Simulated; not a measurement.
# Ir6Sn5B2, a composed functional: a self-consistent calculation at fixed positions

Program: an electronic-structure code (development build), plane waves with its own PAW datasets. The cell is strained, with displaced atoms. It was generated, and needn't be a real material.

## Input

Lengths are in Å, energies in eV and positions fractional. Keys for the starting density, mixing and convergence are left out.

```yaml
crystal:
  lattice:
    - [6.472515, -0.01111, 0.110102]
    - [-3.24588, 5.760006, -0.007959]
    - [0.093431, 0.046143, 5.630587]
  atoms:
    - { symbol: Ir, position: [0.30145, 0.003464, 0.244916] }
    - { symbol: Ir, position: [0.749475, 0.722015, 0.746457] }
    - { symbol: Ir, position: [0.006197, 0.268375, 0.277261] }
    - { symbol: Ir, position: [0.237174, 0.999768, 0.726249] }
    - { symbol: Ir, position: [0.764637, 0.732889, 0.258884] }
    - { symbol: Ir, position: [0.981173, 0.247282, 0.764518] }
    - { symbol: Sn, position: [0.305149, 0.647693, 0.463413] }
    - { symbol: Sn, position: [0.637399, 0.334531, 0.480682] }
    - { symbol: Sn, position: [0.027113, 0.625667, 0.009966] }
    - { symbol: Sn, position: [0.544491, 0.998712, 0.980886] }
    - { symbol: Sn, position: [0.408295, 0.408299, 0.999962] }
    - { symbol: B, position: [0.996655, 0.986639, 0.039152] }
    - { symbol: B, position: [0.969055, 0.960708, 0.517225] }
kpoints:
  mp_grid: { grid: [3, 3, 3], shift: [0.5, 0.5, 0.0] }
magnetization:
  spin_polarized: false
scf:
  occupations: { method: fermi_dirac }
  lower_state_search: "off"
hamiltonian:
  pseudopotentials: { kind: paw }
  xc: { exchange: r2scan, correlation: pbesol }
basis:
  ecutwfc: 500
```

## Result

- Free energy: -102323.6330 eV per cell, -7871.0487 eV per atom (its zero depends on the PAW datasets)
- Energy extrapolated to zero smearing: -102323.5666 eV per cell
- Valence electrons: 178
- k-points at the start of the run: 14
- Spin: not polarised

Electrons near each atom are the smooth valence density's integral over a sphere (radii in Å: Ir 1.40, Sn 1.40, B 1.15). The spheres may overlap, only waves up to 11 Å⁻¹ are summed, and the values aren't ionic charges.

| Atom | Electrons |
|---|---|
| Ir 1 | 16.72 |
| Ir 2 | 16.39 |
| Ir 3 | 16.21 |
| Ir 4 | 16.49 |
| Ir 5 | 16.53 |
| Ir 6 | 16.11 |
| Sn 7 | 12.34 |
| Sn 8 | 12.40 |
| Sn 9 | 12.63 |
| Sn 10 | 12.91 |
| Sn 11 | 12.47 |
| B 12 | 3.19 |
| B 13 | 3.45 |

Long-wave Fourier components of the smooth valence density, as its integral over the cell times exp(-iG·r), in electrons:

| h k l | d, Å | Re | Im |
|---|---|---|---|
| 0 1 0 | 5.754 | 8.94 | 1.54 |
| 1 -1 0 | 5.649 | 8.21 | -9.79 |
| 1 0 0 | 5.630 | 10.4 | -4.76 |
| 0 0 1 | 5.628 | 7.80 | -3.69 |
| 1 0 1 | 4.057 | -2.94 | 0.97 |
| 0 1 1 | 4.057 | 5.56 | 6.20 |
| 1 -1 1 | 4.030 | -0.28 | 4.15 |
| 0 1 -1 | 3.990 | 3.08 | -1.84 |
| 1 -1 -1 | 3.945 | -0.26 | -6.29 |
| 1 0 -1 | 3.908 | 3.56 | -5.70 |
| 1 -2 0 | 3.305 | -25.0 | -28.6 |
| 1 1 0 | 3.294 | -14.8 | -22.3 |
| 2 -1 0 | 3.235 | -5.45 | 38.9 |
| 1 1 1 | 2.882 | -19.9 | 17.1 |

This state isn't known to be the ground state.
